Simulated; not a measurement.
# TeEr, r2SCAN: a self-consistent calculation at fixed positions

Program: an electronic-structure code (development build), plane waves with its own PAW datasets. The cell is a known structure type with other elements put in, then strained and with its atoms displaced. It was generated, and needn't be a real material.

## Input

Lengths are in Å, energies in eV and positions fractional. Keys for the starting density, mixing and convergence are left out.

```yaml
crystal:
  lattice:
    - [0.001425, 2.99154, 2.974279]
    - [2.944221, 0.010468, 2.965237]
    - [2.993023, 3.031301, -0.038335]
  atoms:
    - { symbol: Te, position: [0.502672, 0.44377, 0.606131] }
    - { symbol: Er, position: [0.961702, 0.073371, 0.006742] }
kpoints:
  mp_grid: { grid: [5, 5, 5], shift: [0.0, 0.5, 0.0] }
magnetization:
  spin_polarized: false
scf:
  occupations: { method: fermi_dirac }
  lower_state_search: standard
hamiltonian:
  pseudopotentials: { kind: paw }
  xc: r2scan
basis:
  ecutwfc: 500
```

## Result

- Free energy: -19094.0631 eV per cell, -9547.0316 eV per atom (its zero depends on the PAW datasets)
- Energy extrapolated to zero smearing: -19093.8796 eV per cell
- Valence electrons: 38
- k-points at the start of the run: 63
- Spin: not polarised

Electrons near each atom are the smooth valence density's integral over a sphere (radii in Å: Te 1.40, Er 1.40). The spheres may overlap, only waves up to 11 Å⁻¹ are summed, and the values aren't ionic charges.

| Atom | Electrons |
|---|---|
| Te 1 | 14.48 |
| Er 2 | 20.22 |

Long-wave Fourier components of the smooth valence density, as its integral over the cell times exp(-iG·r), in electrons:

| h k l | d, Å | Re | Im |
|---|---|---|---|
| 0 0 1 | 3.499 | 7.54 | 5.99 |
| 1 1 1 | 3.439 | 5.27 | -0.67 |
| 1 0 0 | 3.437 | 4.78 | 3.96 |
| 0 1 0 | 3.423 | 4.24 | -10.7 |
| 1 0 1 | 3.006 | 21.6 | -3.09 |
| 1 1 0 | 2.989 | 23.1 | -0.08 |
| 0 1 1 | 2.967 | 21.6 | -9.88 |
| 1 1 2 | 2.130 | 14.0 | -8.73 |
| 0 1 -1 | 2.130 | 13.5 | 1.01 |
| 1 0 -1 | 2.123 | 15.7 | 6.97 |
| 2 1 1 | 2.109 | 16.9 | -2.40 |
| 1 -1 0 | 2.094 | 14.2 | 4.72 |
| 1 2 1 | 2.089 | 14.4 | -7.03 |
| 1 0 2 | 1.825 | 8.01 | 6.48 |

This state isn't known to be the ground state.
